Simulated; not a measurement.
# Tb4Ir4Si4, PBE: a self-consistent calculation at fixed positions

Program: an electronic-structure code (development build), plane waves with its own PAW datasets. The cell matches entry 1526721 of the Crystallography Open Database, at 1.011 times its volume per atom.

## Input

Lengths are in Å, energies in eV and positions fractional. Keys for the starting density, mixing and convergence are left out.

```yaml
crystal:
  lattice:
    - [6.886424, 0.0, 0.0]
    - [0.0, 4.225108, 0.0]
    - [0.0, 0.0, 7.452849]
  atoms:
    - { symbol: Tb, position: [0.0096, 0.25, 0.6917] }
    - { symbol: Tb, position: [0.4904, 0.75, 0.1917] }
    - { symbol: Tb, position: [0.5096, 0.25, 0.8083] }
    - { symbol: Tb, position: [0.9904, 0.75, 0.3083] }
    - { symbol: Ir, position: [0.1598, 0.25, 0.068] }
    - { symbol: Ir, position: [0.3402, 0.75, 0.568] }
    - { symbol: Ir, position: [0.6598, 0.25, 0.432] }
    - { symbol: Ir, position: [0.8402, 0.75, 0.932] }
    - { symbol: Si, position: [0.2742, 0.25, 0.3275] }
    - { symbol: Si, position: [0.2258, 0.75, 0.8275] }
    - { symbol: Si, position: [0.7742, 0.25, 0.1725] }
    - { symbol: Si, position: [0.7258, 0.75, 0.6725] }
kpoints:
  mp_grid: { grid: [3, 4, 3], shift: [0.0, 0.0, 0.5] }
magnetization:
  spin_polarized: false
scf:
  occupations: { method: fermi_dirac }
  lower_state_search: "off"
hamiltonian:
  pseudopotentials: { kind: paw }
  xc: pbe
basis:
  ecutwfc: 420
```

## Result

- Free energy: -90045.8119 eV per cell, -7503.8177 eV per atom (its zero depends on the PAW datasets)
- Energy extrapolated to zero smearing: -90044.2641 eV per cell
- Valence electrons: 160
- k-points at the start of the run: 12
- Spin: not polarised

Electrons near each atom are the smooth valence density's integral over a sphere (radii in Å: Tb 1.40, Ir 1.40, Si 1.40). The spheres may overlap, only waves up to 11 Å⁻¹ are summed, and the values aren't ionic charges.

| Atom | Electrons |
|---|---|
| Tb 1 | 17.06 |
| Tb 2 | 17.06 |
| Tb 3 | 17.06 |
| Tb 4 | 17.06 |
| Ir 5 | 16.17 |
| Ir 6 | 16.17 |
| Ir 7 | 16.17 |
| Ir 8 | 16.17 |
| Si 9 | 4.04 |
| Si 10 | 4.04 |
| Si 11 | 4.04 |
| Si 12 | 4.04 |

Long-wave Fourier components of the smooth valence density, as its integral over the cell times exp(-iG·r), in electrons:

| h k l | d, Å | Re | Im |
|---|---|---|---|
| 1 0 1 | 5.058 | 5.78 | 0.00 |
| 1 0 -1 | 5.058 | 5.78 | 0.00 |
| 0 0 2 | 3.726 | -13.1 | 0.00 |
| 0 1 1 | 3.676 | 24.1 | 0.00 |
| 0 1 -1 | 3.676 | -24.1 | 0.00 |
| 2 0 0 | 3.443 | 25.8 | 0.00 |
| 1 0 2 | 3.277 | -25.3 | 0.00 |
| 1 0 -2 | 3.277 | 25.3 | 0.00 |
| 1 1 1 | 3.243 | -29.5 | 0.00 |
| 1 1 -1 | 3.243 | -29.5 | 0.00 |
| 1 -1 1 | 3.243 | 29.5 | 0.00 |
| 1 -1 -1 | 3.243 | 29.5 | 0.00 |
| 2 0 1 | 3.126 | -9.02 | 0.00 |
| 2 0 -1 | 3.126 | 9.02 | 0.00 |

This state isn't known to be the ground state.
